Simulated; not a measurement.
# Pa, a composed functional: a self-consistent calculation at fixed positions

Program: an electronic-structure code (development build), plane waves with its own PAW datasets. The cell is a known structure type with other elements put in, at an estimated volume. It was generated, and needn't be a real material.

## Input

Lengths are in Å, energies in eV and positions fractional. Keys for the starting density, mixing and convergence are left out.

```yaml
crystal:
  lattice:
    - [0.0, 2.326408, 2.326408]
    - [2.326408, 0.0, 2.326408]
    - [2.326408, 2.326408, 0.0]
  atoms:
    - { symbol: Pa, position: [0.0, 0.0, 0.0] }
kpoints:
  mp_grid: { grid: [7, 7, 7], shift: [0.0, 0.0, 0.0] }
magnetization:
  spin_polarized: false
scf:
  occupations: { method: fermi_dirac, width: 0.0328 }
  lower_state_search: "off"
hamiltonian:
  pseudopotentials: { kind: paw }
  xc: { exchange: r2scan, correlation: pbesol }
basis:
  ecutwfc: 500
```

## Result

- Free energy: -13673.1508 eV per cell, -13673.1508 eV per atom (its zero depends on the PAW datasets)
- Energy extrapolated to zero smearing: -13673.1439 eV per cell
- Valence electrons: 13
- k-points at the start of the run: 20
- Spin: not polarised

Electrons near each atom are the smooth valence density's integral over a sphere (radii in Å: Pa 1.40). The spheres may overlap, only waves up to 11 Å⁻¹ are summed, and the values aren't ionic charges.

| Atom | Electrons |
|---|---|
| Pa 1 | 9.97 |

Long-wave Fourier components of the smooth valence density, as its integral over the cell times exp(-iG·r), in electrons:

| h k l | d, Å | Re | Im |
|---|---|---|---|
| 0 0 1 | 2.686 | 3.68 | 0.00 |
| 0 1 0 | 2.686 | 3.68 | 0.00 |
| 1 0 0 | 2.686 | 3.68 | 0.00 |
| 1 1 1 | 2.686 | 3.68 | 0.00 |
| 0 1 1 | 2.326 | 2.54 | 0.00 |
| 1 0 1 | 2.326 | 2.54 | 0.00 |
| 1 1 0 | 2.326 | 2.54 | 0.00 |
| 0 1 -1 | 1.645 | 0.65 | 0.00 |
| 1 0 -1 | 1.645 | 0.65 | 0.00 |
| 1 1 2 | 1.645 | 0.65 | 0.00 |
| 1 -1 0 | 1.645 | 0.65 | 0.00 |
| 1 2 1 | 1.645 | 0.65 | 0.00 |
| 2 1 1 | 1.645 | 0.65 | 0.00 |
| 0 0 2 | 1.343 | -0.13 | 0.00 |

This state isn't known to be the ground state.
